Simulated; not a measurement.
# Bi4O6Pb4, PBE: a self-consistent calculation at fixed positions

Program: an electronic-structure code (development build), plane waves with its own PAW datasets. The cell is a known structure type with other elements put in, then strained and with its atoms displaced. It was generated, and needn't be a real material.

## Input

Lengths are in Å, energies in eV and positions fractional. Keys for the starting density, mixing and convergence are left out.

```yaml
crystal:
  lattice:
    - [-4.119566, 4.094503, 4.144753]
    - [4.112755, -4.09536, 4.1388]
    - [4.126861, 4.102655, -4.14561]
  atoms:
    - { symbol: Bi, position: [0.057162, 0.058154, 0.050585] }
    - { symbol: Bi, position: [0.466787, 0.991594, 0.419816] }
    - { symbol: Bi, position: [0.434807, 0.480108, 0.992446] }
    - { symbol: Bi, position: [0.002479, 0.476371, 0.49983] }
    - { symbol: O, position: [0.258096, 0.53396, 0.297739] }
    - { symbol: O, position: [0.765022, 0.967287, 0.230302] }
    - { symbol: O, position: [0.313321, 0.234413, 0.559104] }
    - { symbol: O, position: [0.194645, 0.748538, 0.958699] }
    - { symbol: O, position: [0.536158, 0.298317, 0.247714] }
    - { symbol: O, position: [0.960446, 0.207704, 0.762121] }
    - { symbol: Pb, position: [0.499259, 0.505043, 0.498887] }
    - { symbol: Pb, position: [0.505664, 0.998877, 0.96662] }
    - { symbol: Pb, position: [0.939695, 0.471824, 0.939506] }
    - { symbol: Pb, position: [0.019498, 0.001133, 0.501706] }
kpoints:
  mp_grid: { grid: [3, 3, 3], shift: [0.0, 0.0, 0.5] }
magnetization:
  spin_polarized: false
scf:
  occupations: { method: fermi_dirac }
  lower_state_search: "off"
hamiltonian:
  pseudopotentials: { kind: paw }
  xc: pbe
basis:
  ecutwfc: 420
```

## Result

- Free energy: -100603.8170 eV per cell, -7185.9869 eV per atom (its zero depends on the PAW datasets)
- Energy extrapolated to zero smearing: -100603.7035 eV per cell
- Valence electrons: 152
- k-points at the start of the run: 14
- Spin: not polarised

Electrons near each atom are the smooth valence density's integral over a sphere (radii in Å: Bi 1.40, O 0.95, Pb 1.40). The spheres may overlap, only waves up to 11 Å⁻¹ are summed, and the values aren't ionic charges.

| Atom | Electrons |
|---|---|
| Bi 1 | 12.65 |
| Bi 2 | 12.64 |
| Bi 3 | 12.63 |
| Bi 4 | 12.66 |
| O 5 | 5.63 |
| O 6 | 5.61 |
| O 7 | 5.68 |
| O 8 | 5.58 |
| O 9 | 5.62 |
| O 10 | 5.67 |
| Pb 11 | 12.41 |
| Pb 12 | 12.00 |
| Pb 13 | 12.26 |
| Pb 14 | 12.35 |

Long-wave Fourier components of the smooth valence density, as its integral over the cell times exp(-iG·r), in electrons:

| h k l | d, Å | Re | Im |
|---|---|---|---|
| 1 0 -1 | 5.847 | 1.70 | -12.2 |
| 0 1 0 | 5.837 | -0.14 | -17.0 |
| 0 1 -1 | 5.827 | 0.08 | 11.9 |
| 1 0 0 | 5.826 | -0.38 | -16.4 |
| 0 0 1 | 5.816 | -0.50 | -9.83 |
| 1 -1 0 | 5.806 | 0.90 | 7.18 |
| 1 1 -1 | 4.142 | -8.36 | 2.19 |
| 1 -1 -1 | 4.120 | -7.94 | 5.94 |
| 1 -1 1 | 4.099 | -6.80 | -1.78 |
| 1 1 -2 | 3.376 | -1.57 | -0.41 |
| 2 0 -1 | 3.373 | 0.26 | -6.44 |
| 1 1 0 | 3.372 | 3.52 | 2.07 |
| 0 2 -1 | 3.370 | -6.85 | 10.8 |
| 1 0 -2 | 3.368 | -0.04 | -6.99 |

This state isn't known to be the ground state.
